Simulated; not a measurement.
# Cu2Sn2, r2SCANh: a self-consistent calculation at fixed positions

Program: an electronic-structure code (development build), plane waves with its own PAW datasets. The cell matches entry 9008892 of the Crystallography Open Database, at 1.032 times its volume per atom.

## Input

Lengths are in Å, energies in eV and positions fractional. Keys for the starting density, mixing and convergence are left out.

```yaml
crystal:
  lattice:
    - [4.234895, 0.0, 0.0]
    - [-2.117448, 3.66753, 0.0]
    - [0.0, 0.0, 5.140495]
  atoms:
    - { symbol: Cu, position: [0.0, 0.0, 0.0] }
    - { symbol: Cu, position: [0.0, 0.0, 0.5] }
    - { symbol: Sn, position: [0.33333, 0.66667, 0.25] }
    - { symbol: Sn, position: [0.66666, 0.33333, 0.75] }
kpoints:
  mp_grid: { grid: [3, 3, 2], shift: [0, 0, 0] }
magnetization:
  spin_polarized: false
scf:
  occupations: { method: fermi_dirac }
hamiltonian:
  pseudopotentials: { kind: paw }
  xc: r2scanh
basis:
  ecutwfc: 500
```

## Result

The hybrid ran on the mesh above. Its free energy and density were then corrected to a 5×5×4 mesh, by adding the change that an r2SCAN run showed between the two meshes.

- Free energy: -25337.7581 eV per cell, -6334.4395 eV per atom (its zero depends on the PAW datasets)
- Valence electrons: 66
- k-points at the start of the run: 6
- Spin: not polarised

Electrons near each atom are the smooth valence density's integral over a sphere (radii in Å: Cu 1.40, Sn 1.40). The spheres may overlap, only waves up to 11 Å⁻¹ are summed, and the values aren't ionic charges.

| Atom | Electrons |
|---|---|
| Cu 1 | 18.67 |
| Cu 2 | 18.67 |
| Sn 3 | 12.12 |
| Sn 4 | 12.12 |

Long-wave Fourier components of the smooth valence density, as its integral over the cell times exp(-iG·r), in electrons:

| h k l | d, Å | Re | Im |
|---|---|---|---|
| 0 1 0 | 3.667 | 22.1 | 0.00 |
| 1 0 0 | 3.667 | 22.1 | 0.00 |
| 1 -1 0 | 3.667 | 22.1 | 0.00 |
| 0 1 1 | 2.986 | 14.0 | 0.00 |
| 0 1 -1 | 2.986 | -14.0 | 0.00 |
| 1 0 1 | 2.986 | -14.0 | 0.00 |
| 1 0 -1 | 2.986 | 14.0 | 0.00 |
| 1 -1 1 | 2.986 | 14.0 | 0.00 |
| 1 -1 -1 | 2.986 | -14.0 | 0.00 |
| 0 0 2 | 2.570 | 12.9 | 0.00 |
| 1 -2 0 | 2.117 | 35.0 | 0.00 |
| 1 1 0 | 2.117 | 35.0 | 0.00 |
| 2 -1 0 | 2.117 | 35.0 | 0.00 |
| 0 1 2 | 2.105 | 29.2 | 0.00 |

This state isn't known to be the ground state.
